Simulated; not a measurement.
# TlBiS2, r2SCAN: a self-consistent calculation at fixed positions

Program: an electronic-structure code (development build), plane waves with its own PAW datasets. The cell is a known structure type with other elements put in, at an estimated volume, with no exact symmetry. It was generated, and needn't be a real material.

## Input

Lengths are in Å, energies in eV and positions fractional. Keys for the starting density, mixing and convergence are left out.

```yaml
crystal:
  lattice:
    - [2.01228, 3.40885337, -0.00862116]
    - [-2.22608715, 3.53229545, -0.0029788]
    - [0.06124622, -2.32561361, 6.88718851]
  atoms:
    - { symbol: Tl, position: [0.489328, 0.503635, 0.498023] }
    - { symbol: Bi, position: [0.007445, 0.00808, 0.996915] }
    - { symbol: S, position: [0.274209, 0.251211, 0.772938] }
    - { symbol: S, position: [0.72882, 0.73811, 0.212072] }
kpoints:
  mp_grid: { grid: [5, 5, 3], shift: [0.0, 0.0, 0.0] }
magnetization:
  spin_polarized: false
scf:
  occupations: { method: tetrahedron }
  lower_state_search: "off"
hamiltonian:
  pseudopotentials: { kind: paw }
  xc: r2scan
basis:
  ecutwfc: 500
```

## Result

- Free energy: -25683.0277 eV per cell, -6420.7569 eV per atom (its zero depends on the PAW datasets)
- Valence electrons: 40
- k-points at the start of the run: 38
- Spin: not polarised

Electrons near each atom are the smooth valence density's integral over a sphere (radii in Å: Tl 1.40, Bi 1.40, S 1.32). The spheres may overlap, only waves up to 11 Å⁻¹ are summed, and the values aren't ionic charges.

| Atom | Electrons |
|---|---|
| Tl 1 | 11.21 |
| Bi 2 | 12.64 |
| S 3 | 5.29 |
| S 4 | 5.29 |

Long-wave Fourier components of the smooth valence density, as the integral over the cell of the density times exp(-iG·r), in electrons:

| h k l | d, Å | Re | Im |
|---|---|---|---|
| 0 0 1 | 6.883 | 3.57 | 0.20 |
| 0 1 0 | 3.655 | 0.76 | -0.29 |
| 0 1 -1 | 3.493 | 10.4 | -0.82 |
| 1 0 0 | 3.467 | 0.08 | -0.93 |
| 0 0 2 | 3.442 | 10.8 | -0.02 |
| 1 1 -1 | 3.420 | 0.89 | -1.26 |
| 1 0 -1 | 3.336 | 10.1 | 0.20 |
| 1 1 0 | 3.282 | 10.1 | -0.64 |
| 0 1 1 | 3.015 | 20.1 | 0.12 |
| 1 0 1 | 2.902 | 19.0 | 0.51 |
| 1 1 -2 | 2.882 | 18.9 | -1.23 |
| 0 1 -2 | 2.760 | -0.71 | -0.24 |
| 1 0 -2 | 2.684 | -0.22 | -0.73 |
| 1 1 1 | 2.650 | -0.72 | -0.99 |

This state isn't known to be the ground state.
